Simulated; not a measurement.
# Rh4Sb4Lu4, RPBE with spin-orbit coupling: a self-consistent calculation at fixed positions

Program: an electronic-structure code (development build), plane waves with its own PAW datasets. The cell is a known structure type with other elements put in, then strained and with its atoms displaced. It was generated, and needn't be a real material.

## Input

Lengths are in Å, energies in eV and positions fractional. Keys for the starting density, mixing and convergence are left out.

```yaml
crystal:
  lattice:
    - [7.285497, -0.000371, 0.017255]
    - [-0.00023, 4.510386, -0.012993]
    - [0.018345, -0.022285, 7.722346]
  atoms:
    - { symbol: Rh, position: [0.1482, 0.255995, 0.558137] }
    - { symbol: Rh, position: [0.32661, 0.755695, 0.075919] }
    - { symbol: Rh, position: [0.664544, 0.246288, 0.937118] }
    - { symbol: Rh, position: [0.83687, 0.759184, 0.438137] }
    - { symbol: Sb, position: [0.791858, 0.244934, 0.604365] }
    - { symbol: Sb, position: [0.715027, 0.752193, 0.093293] }
    - { symbol: Sb, position: [0.29988, 0.263316, 0.879247] }
    - { symbol: Sb, position: [0.18337, 0.756331, 0.39325] }
    - { symbol: Lu, position: [0.495289, 0.25606, 0.30157] }
    - { symbol: Lu, position: [0.001021, 0.740304, 0.816933] }
    - { symbol: Lu, position: [0.993536, 0.241968, 0.186168] }
    - { symbol: Lu, position: [0.510394, 0.762286, 0.69443] }
kpoints:
  mp_grid: { grid: [3, 4, 3], shift: [0.5, 0.5, 0.0] }
magnetization:
  noncollinear: true
  spin_orbit: true
scf:
  occupations: { method: fermi_dirac }
hamiltonian:
  pseudopotentials: { kind: paw_fr }
  xc: rpbe
basis:
  ecutwfc: 420
```

## Result

- Free energy: -110688.4179 eV per cell, -9224.0348 eV per atom (its zero depends on the PAW datasets)
- Energy extrapolated to zero smearing: -110688.2938 eV per cell
- Valence electrons: 228
- k-points at the start of the run: 18
- Spin: spinor wavefunctions, with every site's spin moment under 0.01 μB

Electrons near each atom are the smooth valence density's integral over a sphere (radii in Å: Rh 1.40, Sb 1.40, Lu 1.40). The spheres may overlap, only waves up to 11 Å⁻¹ are summed, and the values aren't ionic charges.

| Atom | Electrons |
|---|---|
| Rh 1 | 16.40 |
| Rh 2 | 16.29 |
| Rh 3 | 16.42 |
| Rh 4 | 16.42 |
| Sb 5 | 13.38 |
| Sb 6 | 13.38 |
| Sb 7 | 13.32 |
| Sb 8 | 13.40 |
| Lu 9 | 22.77 |
| Lu 10 | 22.83 |
| Lu 11 | 22.84 |
| Lu 12 | 22.82 |

Long-wave Fourier components of the smooth valence density, as its integral over the cell times exp(-iG·r), in electrons:

| h k l | d, Å | Re | Im |
|---|---|---|---|
| 0 0 1 | 7.722 | 2.25 | -0.22 |
| 1 0 0 | 7.285 | 4.17 | 3.04 |
| 1 0 1 | 5.312 | -10.3 | -1.40 |
| 1 0 -1 | 5.287 | -5.51 | 2.15 |
| 0 1 0 | 4.510 | 1.71 | -0.04 |
| 0 1 -1 | 3.905 | 24.7 | 2.05 |
| 0 1 1 | 3.885 | -26.8 | -0.33 |
| 0 0 2 | 3.861 | -12.0 | -0.30 |
| 1 -1 0 | 3.835 | -0.45 | -0.25 |
| 1 1 0 | 3.835 | -1.01 | 4.19 |
| 2 0 0 | 3.643 | 19.9 | -2.48 |
| 1 -1 1 | 3.445 | -11.9 | -3.41 |
| 1 1 -1 | 3.438 | 7.92 | 7.93 |
| 1 1 1 | 3.431 | 9.16 | -5.10 |

This state isn't known to be the ground state.
